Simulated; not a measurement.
# Sr4Fe2F2Cl6, r2SCAN: a self-consistent calculation at fixed positions

Program: an electronic-structure code (development build), plane waves with its own PAW datasets. The cell is a known structure type with other elements put in, at an estimated volume. It was generated, and needn't be a real material.

## Input

Lengths are in Å, energies in eV and positions fractional. Keys for the starting density, mixing and convergence are left out.

```yaml
crystal:
  lattice:
    - [4.37998404, 0.0, 0.0]
    - [0.0, 4.37998404, 0.0]
    - [0.0, 0.0, 14.92463267]
  atoms:
    - { symbol: Sr, position: [0.25, 0.25, 0.1219] }
    - { symbol: Sr, position: [0.75, 0.75, 0.8781] }
    - { symbol: Sr, position: [0.25, 0.25, 0.39498] }
    - { symbol: Sr, position: [0.75, 0.75, 0.60502] }
    - { symbol: Fe, position: [0.75, 0.75, 0.27216] }
    - { symbol: Fe, position: [0.25, 0.25, 0.72784] }
    - { symbol: F, position: [0.75, 0.75, 0.0674] }
    - { symbol: F, position: [0.25, 0.25, 0.9326] }
    - { symbol: Cl, position: [0.25, 0.75, 0.2461] }
    - { symbol: Cl, position: [0.75, 0.25, 0.2461] }
    - { symbol: Cl, position: [0.75, 0.25, 0.7539] }
    - { symbol: Cl, position: [0.25, 0.75, 0.7539] }
    - { symbol: Cl, position: [0.75, 0.75, 0.4188] }
    - { symbol: Cl, position: [0.25, 0.25, 0.5812] }
kpoints:
  mp_grid: { grid: [4, 4, 2], shift: [0.5, 0.5, 0.0] }
magnetization:
  spin_polarized: false
scf:
  occupations: { method: fermi_dirac }
  lower_state_search: "off"
hamiltonian:
  pseudopotentials: { kind: paw }
  xc: r2scan
basis:
  ecutwfc: 500
```

## Result

- Free energy: -31329.5969 eV per cell, -2237.8283 eV per atom (its zero depends on the PAW datasets)
- Energy extrapolated to zero smearing: -31329.4347 eV per cell
- Valence electrons: 128
- k-points at the start of the run: 6
- Spin: not polarised

Electrons near each atom are the smooth valence density's integral over a sphere (radii in Å: Sr 1.40, Fe 1.40, F 0.96, Cl 1.28). The spheres may overlap, only waves up to 11 Å⁻¹ are summed, and the values aren't ionic charges.

| Atom | Electrons |
|---|---|
| Sr 1 | 7.98 |
| Sr 2 | 7.98 |
| Sr 3 | 8.05 |
| Sr 4 | 8.05 |
| Fe 5 | 16.37 |
| Fe 6 | 16.37 |
| F 7 | 6.65 |
| F 8 | 6.65 |
| Cl 9 | 6.52 |
| Cl 10 | 6.52 |
| Cl 11 | 6.52 |
| Cl 12 | 6.52 |
| Cl 13 | 6.41 |
| Cl 14 | 6.41 |

Long-wave Fourier components of the smooth valence density, as its integral over the cell times exp(-iG·r), in electrons:

| h k l | d, Å | Re | Im |
|---|---|---|---|
| 0 0 1 | 14.925 | -4.23 | 0.00 |
| 0 0 2 | 7.462 | -33.6 | 0.00 |
| 0 0 3 | 4.975 | 9.32 | 0.00 |
| 0 1 1 | 4.203 | 20.1 | 0.00 |
| 0 1 -1 | 4.203 | -20.1 | 0.00 |
| 1 0 1 | 4.203 | 20.1 | 0.00 |
| 1 0 -1 | 4.203 | -20.1 | 0.00 |
| 0 1 2 | 3.777 | -5.92 | 0.00 |
| 0 1 -2 | 3.777 | 5.92 | 0.00 |
| 1 0 2 | 3.777 | -5.92 | 0.00 |
| 1 0 -2 | 3.777 | 5.92 | 0.00 |
| 0 0 4 | 3.731 | 12.6 | 0.00 |
| 0 1 3 | 3.287 | -20.0 | 0.00 |
| 0 1 -3 | 3.287 | 20.0 | 0.00 |

This state isn't known to be the ground state.
